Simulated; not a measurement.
# Hf4CuSi4, PBE: a self-consistent calculation at fixed positions

Program: an electronic-structure code (development build), plane waves with its own PAW datasets. The cell is strained, with displaced atoms. It was generated, and needn't be a real material.

## Input

Lengths are in Å, energies in eV and positions fractional. Keys for the starting density, mixing and convergence are left out.

```yaml
crystal:
  lattice:
    - [-0.002964, 3.772019, -0.000712]
    - [4.90564, -1.889841, -0.020417]
    - [-1.889136, 1.889056, -8.259326]
  atoms:
    - { symbol: Hf, position: [0.128394, 0.834194, 0.620348] }
    - { symbol: Hf, position: [0.851985, 0.177796, 0.409997] }
    - { symbol: Hf, position: [0.725043, 0.364652, 0.854687] }
    - { symbol: Hf, position: [0.236656, 0.661056, 0.152914] }
    - { symbol: Cu, position: [0.945029, 0.001526, 0.007517] }
    - { symbol: Si, position: [0.426349, 0.360624, 0.610552] }
    - { symbol: Si, position: [0.659409, 0.650734, 0.403785] }
    - { symbol: Si, position: [0.473459, 0.800724, 0.85344] }
    - { symbol: Si, position: [0.543162, 0.207526, 0.154104] }
kpoints:
  mp_grid: { grid: [5, 4, 2], shift: [0.5, 0.5, 0.0] }
magnetization:
  spin_polarized: false
scf:
  occupations: { method: fermi_dirac }
  lower_state_search: "off"
hamiltonian:
  pseudopotentials: { kind: paw }
  xc: pbe
basis:
  ecutwfc: 420
```

## Result

- Free energy: -72058.8724 eV per cell, -8006.5414 eV per atom (its zero depends on the PAW datasets)
- Energy extrapolated to zero smearing: -72058.8183 eV per cell
- Valence electrons: 139
- k-points at the start of the run: 20
- Spin: not polarised

Electrons near each atom are the smooth valence density's integral over a sphere (radii in Å: Hf 1.40, Cu 1.40, Si 1.40). The spheres may overlap, only waves up to 11 Å⁻¹ are summed, and the values aren't ionic charges.

| Atom | Electrons |
|---|---|
| Hf 1 | 24.12 |
| Hf 2 | 24.16 |
| Hf 3 | 24.01 |
| Hf 4 | 23.97 |
| Cu 5 | 19.02 |
| Si 6 | 3.89 |
| Si 7 | 3.70 |
| Si 8 | 3.75 |
| Si 9 | 3.72 |

Long-wave Fourier components of the smooth valence density, as its integral over the cell times exp(-iG·r), in electrons:

| h k l | d, Å | Re | Im |
|---|---|---|---|
| 0 0 1 | 8.267 | 7.32 | 2.28 |
| 0 1 0 | 4.785 | 10.0 | 1.22 |
| 0 1 -1 | 4.601 | -14.4 | 3.51 |
| 0 0 2 | 4.133 | 13.8 | -2.93 |
| 0 1 1 | 3.797 | -7.24 | 2.52 |
| 0 1 -2 | 3.534 | -30.4 | -2.09 |
| 1 -1 1 | 3.492 | 44.0 | 5.92 |
| 1 0 0 | 3.488 | 32.4 | 7.46 |
| 1 -1 0 | 3.380 | -26.6 | -2.55 |
| 1 0 1 | 3.377 | -16.0 | 0.71 |
| 1 -1 2 | 3.076 | 6.86 | 11.6 |
| 1 0 -1 | 3.072 | 5.48 | 4.20 |
| 1 -1 -1 | 2.859 | -28.6 | -3.06 |
| 1 0 2 | 2.858 | -37.7 | 4.30 |

This state isn't known to be the ground state.
